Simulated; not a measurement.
# B3BiO6, PBE with spin-orbit coupling: a self-consistent calculation at fixed positions

Program: an electronic-structure code (development build), plane waves with its own PAW datasets. The cell matches entry 2018871 of the Crystallography Open Database, at 1.048 times its volume per atom.

## Input

Lengths are in Å, energies in eV and positions fractional. Keys for the starting density, mixing and convergence are left out.

```yaml
crystal:
  lattice:
    - [3.613991, 2.535787, 0.0]
    - [3.613991, -2.535787, 0.0]
    - [1.779896, 0.0, -6.366282]
  atoms:
    - { symbol: B, position: [0.709, 0.291, 0.5] }
    - { symbol: B, position: [0.308, 0.196, 0.306] }
    - { symbol: B, position: [0.804, 0.692, 0.694] }
    - { symbol: Bi, position: [0.0, 0.0, 0.0] }
    - { symbol: O, position: [0.395, 0.313, 0.451] }
    - { symbol: O, position: [0.687, 0.605, 0.549] }
    - { symbol: O, position: [0.498, 0.086, 0.124] }
    - { symbol: O, position: [0.914, 0.502, 0.876] }
    - { symbol: O, position: [0.793, 0.023, 0.684] }
    - { symbol: O, position: [0.977, 0.207, 0.316] }
kpoints:
  mp_grid: { grid: [5, 5, 3], shift: [0.0, 0.0, 0.0] }
magnetization:
  noncollinear: true
  spin_orbit: true
scf:
  occupations: { method: fermi_dirac }
hamiltonian:
  pseudopotentials: { kind: paw_fr }
  xc: pbe
basis:
  ecutwfc: 420
```

## Result

- Free energy: -16316.8574 eV per cell, -1631.6857 eV per atom (its zero depends on the PAW datasets)
- Energy extrapolated to zero smearing: -16316.8574 eV per cell
- Valence electrons: 60
- k-points at the start of the run: 24
- Spin: spinor wavefunctions, with every site's spin moment under 0.01 μB

Electrons near each atom are the smooth valence density's integral over a sphere (radii in Å: B 1.15, Bi 1.40, O 0.95). The spheres may overlap, only waves up to 11 Å⁻¹ are summed, and the values aren't ionic charges.

| Atom | Electrons |
|---|---|
| B 1 | 4.83 |
| B 2 | 5.10 |
| B 3 | 5.10 |
| Bi 4 | 12.71 |
| O 5 | 6.00 |
| O 6 | 6.00 |
| O 7 | 5.86 |
| O 8 | 5.86 |
| O 9 | 5.93 |
| O 10 | 5.93 |

Long-wave Fourier components of the smooth valence density, as its integral over the cell times exp(-iG·r), in electrons:

| h k l | d, Å | Re | Im |
|---|---|---|---|
| 0 0 1 | 6.366 | 1.20 | 0.00 |
| 0 1 0 | 4.099 | 9.24 | -11.6 |
| 1 0 0 | 4.099 | 9.24 | 11.6 |
| 0 1 1 | 3.726 | 1.78 | -1.48 |
| 1 0 1 | 3.726 | 1.78 | 1.48 |
| 1 1 0 | 3.481 | 0.41 | 0.00 |
| 1 1 1 | 3.473 | 1.58 | 0.00 |
| 0 1 -1 | 3.222 | 20.8 | 7.53 |
| 1 0 -1 | 3.222 | 20.8 | -7.53 |
| 0 0 2 | 3.183 | 9.13 | 0.00 |
| 1 1 -1 | 2.757 | 4.01 | 0.00 |
| 1 1 2 | 2.746 | 10.5 | 0.00 |
| 0 1 2 | 2.733 | 4.47 | -7.44 |
| 1 0 2 | 2.733 | 4.47 | 7.44 |

This state isn't known to be the ground state.
